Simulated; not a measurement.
# Cs4P6, a composed functional: a self-consistent calculation at fixed positions

Program: an electronic-structure code (development build), plane waves with its own PAW datasets. The cell is disordered. It was generated, and needn't be a real material.

## Input

Lengths are in Å, energies in eV and positions fractional. Keys for the starting density, mixing and convergence are left out.

```yaml
crystal:
  lattice:
    - [7.130954, -0.232027, -0.170463]
    - [-1.348295, 7.089106, -0.33412]
    - [-0.053875, 0.317003, 7.032103]
  atoms:
    - { symbol: Cs, position: [0.517599, 0.583153, 0.504433] }
    - { symbol: Cs, position: [0.149537, 0.128714, 0.277628] }
    - { symbol: P, position: [0.492192, 0.904528, 0.179872] }
    - { symbol: P, position: [0.749766, 0.137505, 0.036333] }
    - { symbol: P, position: [0.775959, 0.839513, 0.841254] }
    - { symbol: P, position: [0.397285, 0.479282, 0.001686] }
    - { symbol: P, position: [0.655611, 0.233791, 0.719839] }
    - { symbol: P, position: [0.074057, 0.407471, 0.631719] }
    - { symbol: Cs, position: [0.251587, 0.926196, 0.778913] }
    - { symbol: Cs, position: [0.941597, 0.577103, 0.151605] }
kpoints:
  mp_grid: { grid: [3, 3, 3], shift: [0.5, 0.5, 0.0] }
magnetization:
  spin_polarized: false
scf:
  occupations: { method: fermi_dirac, width: 0.0123 }
  lower_state_search: "off"
hamiltonian:
  pseudopotentials: { kind: paw }
  xc: { exchange: { rpbe: 0.43, slater: 0.57 }, correlation: lyp }
basis:
  ecutwfc: 420
```

## Result

- Free energy: -26548.3252 eV per cell, -2654.8325 eV per atom (its zero depends on the PAW datasets)
- Energy extrapolated to zero smearing: -26548.3240 eV per cell
- Valence electrons: 66
- k-points at the start of the run: 14
- Spin: not polarised

Electrons near each atom are the smooth valence density's integral over a sphere (radii in Å: Cs 1.40, P 1.39). The spheres may overlap, only waves up to 11 Å⁻¹ are summed, and the values aren't ionic charges.

| Atom | Electrons |
|---|---|
| Cs 1 | 6.70 |
| Cs 2 | 6.70 |
| P 3 | 4.13 |
| P 4 | 4.23 |
| P 5 | 4.03 |
| P 6 | 3.91 |
| P 7 | 4.00 |
| P 8 | 3.95 |
| Cs 9 | 6.69 |
| Cs 10 | 6.68 |

Long-wave Fourier components of the smooth valence density, as its integral over the cell times exp(-iG·r), in electrons:

| h k l | d, Å | Re | Im |
|---|---|---|---|
| 0 1 0 | 7.051 | -0.10 | 0.66 |
| 0 0 1 | 7.035 | 5.79 | 0.47 |
| 1 0 0 | 6.962 | -1.80 | -2.41 |
| 1 -1 0 | 5.600 | 0.51 | 0.78 |
| 1 0 -1 | 5.035 | 3.68 | 7.63 |
| 0 1 -1 | 5.000 | 6.21 | -0.46 |
| 0 1 1 | 4.961 | 4.00 | 3.12 |
| 1 0 1 | 4.867 | 1.33 | 0.00 |
| 1 1 0 | 4.490 | -0.75 | -6.34 |
| 1 -1 -1 | 4.427 | -6.64 | 1.01 |
| 1 -1 1 | 4.338 | -4.39 | -4.74 |
| 1 1 -1 | 3.832 | 1.66 | 0.41 |
| 1 1 1 | 3.740 | -5.87 | 12.3 |
| 0 2 0 | 3.526 | 6.88 | -3.13 |

This state isn't known to be the ground state.
